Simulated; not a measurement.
# C8Y16, PBE: a self-consistent calculation at fixed positions

Program: an electronic-structure code (development build), plane waves with its own PAW datasets. The cell is disordered. It was generated, and needn't be a real material.

## Input

Lengths are in Å, energies in eV and positions fractional. Keys for the starting density, mixing and convergence are left out.

```yaml
crystal:
  lattice:
    - [7.849203, -0.137305, -1.121745]
    - [0.405184, 8.945183, 0.572528]
    - [-2.215686, -0.484829, 8.401109]
  atoms:
    - { symbol: C, position: [0.620051, 0.544331, 0.499406] }
    - { symbol: C, position: [0.527875, 0.470799, 0.280314] }
    - { symbol: C, position: [0.322068, 0.765417, 0.871479] }
    - { symbol: C, position: [0.319087, 0.508707, 0.343916] }
    - { symbol: C, position: [0.722629, 0.358591, 0.592073] }
    - { symbol: C, position: [0.995905, 0.735533, 0.847983] }
    - { symbol: C, position: [0.723099, 0.100688, 0.054281] }
    - { symbol: C, position: [0.263484, 0.001684, 0.310072] }
    - { symbol: "Y", position: [0.950951, 0.895389, 0.195623] }
    - { symbol: "Y", position: [0.724085, 0.602272, 0.162048] }
    - { symbol: "Y", position: [0.45472, 0.809337, 0.526089] }
    - { symbol: "Y", position: [0.022732, 0.252447, 0.110006] }
    - { symbol: "Y", position: [0.846437, 0.300913, 0.376435] }
    - { symbol: "Y", position: [0.813754, 0.513647, 0.849773] }
    - { symbol: "Y", position: [0.950345, 0.697305, 0.543916] }
    - { symbol: "Y", position: [0.205853, 0.058906, 0.608291] }
    - { symbol: "Y", position: [0.246287, 0.561556, 0.035887] }
    - { symbol: "Y", position: [0.426849, 0.244045, 0.024062] }
    - { symbol: "Y", position: [0.79887, 0.020621, 0.584008] }
    - { symbol: "Y", position: [0.551882, 0.916275, 0.213981] }
    - { symbol: "Y", position: [0.22204, 0.413958, 0.670172] }
    - { symbol: "Y", position: [0.146018, 0.977611, 0.943884] }
    - { symbol: "Y", position: [0.599689, 0.209124, 0.76794] }
    - { symbol: "Y", position: [0.435951, 0.238338, 0.383659] }
kpoints:
  mp_grid: { grid: [3, 2, 3], shift: [0.0, 0.5, 0.0] }
magnetization:
  spin_polarized: false
scf:
  occupations: { method: fermi_dirac, width: 0.1436 }
  lower_state_search: "off"
hamiltonian:
  pseudopotentials: { kind: paw }
  xc: pbe
basis:
  ecutwfc: 420
```

## Result

- Free energy: -63567.6972 eV per cell, -2648.6541 eV per atom (its zero depends on the PAW datasets)
- Energy extrapolated to zero smearing: -63566.8715 eV per cell
- Valence electrons: 208
- k-points at the start of the run: 9
- Spin: not polarised

Electrons near each atom are the smooth valence density's integral over a sphere (radii in Å: C 1.06, Y 1.40). The spheres may overlap, only waves up to 11 Å⁻¹ are summed, and the values aren't ionic charges.

| Atom | Electrons |
|---|---|
| C 1 | 3.36 |
| C 2 | 3.56 |
| C 3 | 3.21 |
| C 4 | 3.29 |
| C 5 | 3.55 |
| C 6 | 3.42 |
| C 7 | 3.43 |
| C 8 | 3.46 |
| Y 9 | 8.94 |
| Y 10 | 8.99 |
| Y 11 | 8.80 |
| Y 12 | 8.94 |
| Y 13 | 8.97 |
| Y 14 | 8.96 |
| Y 15 | 8.88 |
| Y 16 | 8.96 |
| Y 17 | 8.96 |
| Y 18 | 9.03 |
| Y 19 | 9.04 |
| Y 20 | 8.93 |
| Y 21 | 8.89 |
| Y 22 | 9.03 |
| Y 23 | 9.09 |
| Y 24 | 9.11 |

Long-wave Fourier components of the smooth valence density, as its integral over the cell times exp(-iG·r), in electrons:

| h k l | d, Å | Re | Im |
|---|---|---|---|
| 0 1 0 | 8.971 | 4.04 | -14.4 |
| 0 0 1 | 8.022 | -3.40 | -9.10 |
| 1 0 0 | 7.309 | -2.21 | 2.04 |
| 1 0 -1 | 6.894 | 0.89 | -18.0 |
| 0 1 1 | 5.985 | -2.90 | -2.99 |
| 0 1 -1 | 5.974 | -5.31 | 2.89 |
| 1 1 0 | 5.716 | 1.46 | 4.02 |
| 1 -1 0 | 5.618 | 2.49 | -18.4 |
| 1 1 -1 | 5.507 | 10.2 | 1.00 |
| 1 -1 -1 | 5.427 | -9.64 | 8.48 |
| 1 0 1 | 4.589 | 13.6 | -0.49 |
| 0 2 0 | 4.486 | 3.61 | 0.79 |
| 1 0 -2 | 4.286 | 1.06 | -2.88 |
| 1 1 1 | 4.106 | -5.04 | 4.54 |

This state isn't known to be the ground state.
